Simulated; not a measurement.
# Au4La6K, PBE: a self-consistent calculation at fixed positions

Program: an electronic-structure code (development build), plane waves with its own PAW datasets. The cell is a known structure type with other elements put in, at an estimated volume. It was generated, and needn't be a real material.

## Input

Lengths are in Å, energies in eV and positions fractional. Keys for the starting density, mixing and convergence are left out.

```yaml
crystal:
  lattice:
    - [8.438035, 0.0, 0.0]
    - [-4.219018, 7.307554, 0.0]
    - [0.0, 0.0, 4.650496]
  atoms:
    - { symbol: Au, position: [0.3333, 0.6667, 0.0] }
    - { symbol: Au, position: [0.79441, 0.20559, 0.5] }
    - { symbol: Au, position: [0.41118, 0.20559, 0.5] }
    - { symbol: Au, position: [0.79441, 0.58882, 0.5] }
    - { symbol: La, position: [0.19539, 0.80461, 0.5] }
    - { symbol: La, position: [0.60922, 0.80461, 0.5] }
    - { symbol: La, position: [0.19539, 0.39078, 0.5] }
    - { symbol: La, position: [0.53424, 0.46576, 0.0] }
    - { symbol: La, position: [0.93152, 0.46576, 0.0] }
    - { symbol: La, position: [0.53424, 0.06848, 0.0] }
    - { symbol: K, position: [0.0, 0.0, 0.0] }
kpoints:
  mp_grid: { grid: [3, 3, 4], shift: [0.0, 0.0, 0.5] }
magnetization:
  spin_polarized: false
scf:
  occupations: { method: fermi_dirac }
  lower_state_search: "off"
hamiltonian:
  pseudopotentials: { kind: paw }
  xc: pbe
basis:
  ecutwfc: 420
```

## Result

- Free energy: -91638.1819 eV per cell, -8330.7438 eV per atom (its zero depends on the PAW datasets)
- Energy extrapolated to zero smearing: -91637.9848 eV per cell
- Valence electrons: 151
- k-points at the start of the run: 8
- Spin: not polarised

Electrons near each atom are the smooth valence density's integral over a sphere (radii in Å: Au 1.40, La 1.40, K 1.40). The spheres may overlap, only waves up to 11 Å⁻¹ are summed, and the values aren't ionic charges.

| Atom | Electrons |
|---|---|
| Au 1 | 18.15 |
| Au 2 | 18.02 |
| Au 3 | 18.02 |
| Au 4 | 18.02 |
| La 5 | 8.40 |
| La 6 | 8.40 |
| La 7 | 8.40 |
| La 8 | 8.45 |
| La 9 | 8.44 |
| La 10 | 8.44 |
| K 11 | 7.88 |

Long-wave Fourier components of the smooth valence density, as its integral over the cell times exp(-iG·r), in electrons:

| h k l | d, Å | Re | Im |
|---|---|---|---|
| 0 1 0 | 7.308 | -16.4 | -5.52 |
| 1 0 0 | 7.308 | -16.4 | 5.52 |
| 1 -1 0 | 7.308 | -16.4 | -5.52 |
| 0 0 1 | 4.651 | -24.0 | 0.00 |
| 1 1 0 | 4.219 | 5.61 | 0.00 |
| 1 -2 0 | 4.219 | 5.61 | 0.01 |
| 2 -1 0 | 4.219 | 5.61 | 0.01 |
| 0 1 1 | 3.923 | -2.23 | 19.8 |
| 0 1 -1 | 3.923 | -2.23 | 19.8 |
| 1 0 1 | 3.923 | -2.23 | -19.8 |
| 1 0 -1 | 3.923 | -2.23 | -19.8 |
| 1 -1 1 | 3.923 | -2.24 | 19.8 |
| 1 -1 -1 | 3.923 | -2.24 | 19.8 |
| 0 2 0 | 3.654 | -12.1 | -26.2 |

This state isn't known to be the ground state.
